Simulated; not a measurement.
# BiO3H3, r2SCAN: a self-consistent calculation at fixed positions

Program: an electronic-structure code (development build), plane waves with its own PAW datasets. The system is an isolated atom, molecule or cluster in a periodic box.

## Input

Lengths are in Å, energies in eV and positions fractional. Keys for the starting density, mixing and convergence are left out.

```yaml
crystal:
  lattice:
    - [10.843468, 0.0, 0.0]
    - [0.0, 11.450448, 0.0]
    - [0.0, 0.0, 11.409912]
  atoms:
    - { symbol: Bi, position: [0.40421344, 0.585135646, 0.466296912] }
    - { symbol: O, position: [0.486663385, 0.569546786, 0.63504067] }
    - { symbol: H, position: [0.548965498, 0.524264401, 0.644997476] }
    - { symbol: O, position: [0.373547228, 0.414418961, 0.400104941] }
    - { symbol: H, position: [0.446584077, 0.353745761, 0.408646302] }
    - { symbol: O, position: [0.553264926, 0.646254239, 0.356897143] }
    - { symbol: H, position: [0.626452772, 0.606686997, 0.355002524] }
kpoints:
  mp_grid: { grid: [1, 1, 1], shift: [0.0, 0.0, 0.0] }
magnetization:
  spin_polarized: false
scf:
  occupations: { method: fermi_dirac, width: 0.0122 }
  lower_state_search: "off"
hamiltonian:
  pseudopotentials: { kind: paw }
  xc: r2scan
basis:
  ecutwfc: 500
```

## Result

- Free energy: -14162.0513 eV per cell, -2023.1502 eV per atom (its zero depends on the PAW datasets)
- Energy extrapolated to zero smearing: -14162.0513 eV per cell
- Valence electrons: 36
- k-points at the start of the run: 1
- Spin: not polarised

Electrons near each atom are the smooth valence density's integral over a sphere (radii in Å: Bi 1.40, O 0.95, H 0.66). The spheres may overlap, only waves up to 11 Å⁻¹ are summed, and the values aren't ionic charges.

| Atom | Electrons |
|---|---|
| Bi 1 | 12.76 |
| O 2 | 5.92 |
| H 3 | 1.38 |
| O 4 | 5.72 |
| H 5 | 0.84 |
| O 6 | 5.85 |
| H 7 | 1.20 |

Long-wave Fourier components of the smooth valence density, as its integral over the cell times exp(-iG·r), in electrons:

| h k l | d, Å | Re | Im |
|---|---|---|---|
| 0 1 0 | 11.450 | -28.4 | 11.4 |
| 0 0 1 | 11.410 | -28.0 | -7.16 |
| 1 0 0 | 10.844 | -29.7 | -10.1 |
| 0 1 1 | 8.082 | 23.6 | -4.26 |
| 0 1 -1 | 8.082 | 20.9 | -12.8 |
| 1 1 0 | 7.873 | 22.9 | -1.50 |
| 1 -1 0 | 7.873 | 23.9 | 19.2 |
| 1 0 1 | 7.860 | 20.7 | 14.4 |
| 1 0 -1 | 7.860 | 24.8 | 4.59 |
| 1 1 1 | 6.480 | -17.8 | -0.86 |
| 1 1 -1 | 6.480 | -19.3 | -0.20 |
| 1 -1 1 | 6.480 | -14.2 | -20.6 |
| 1 -1 -1 | 6.480 | -21.0 | -11.0 |
| 0 2 0 | 5.725 | 11.2 | -15.6 |

This state isn't known to be the ground state.
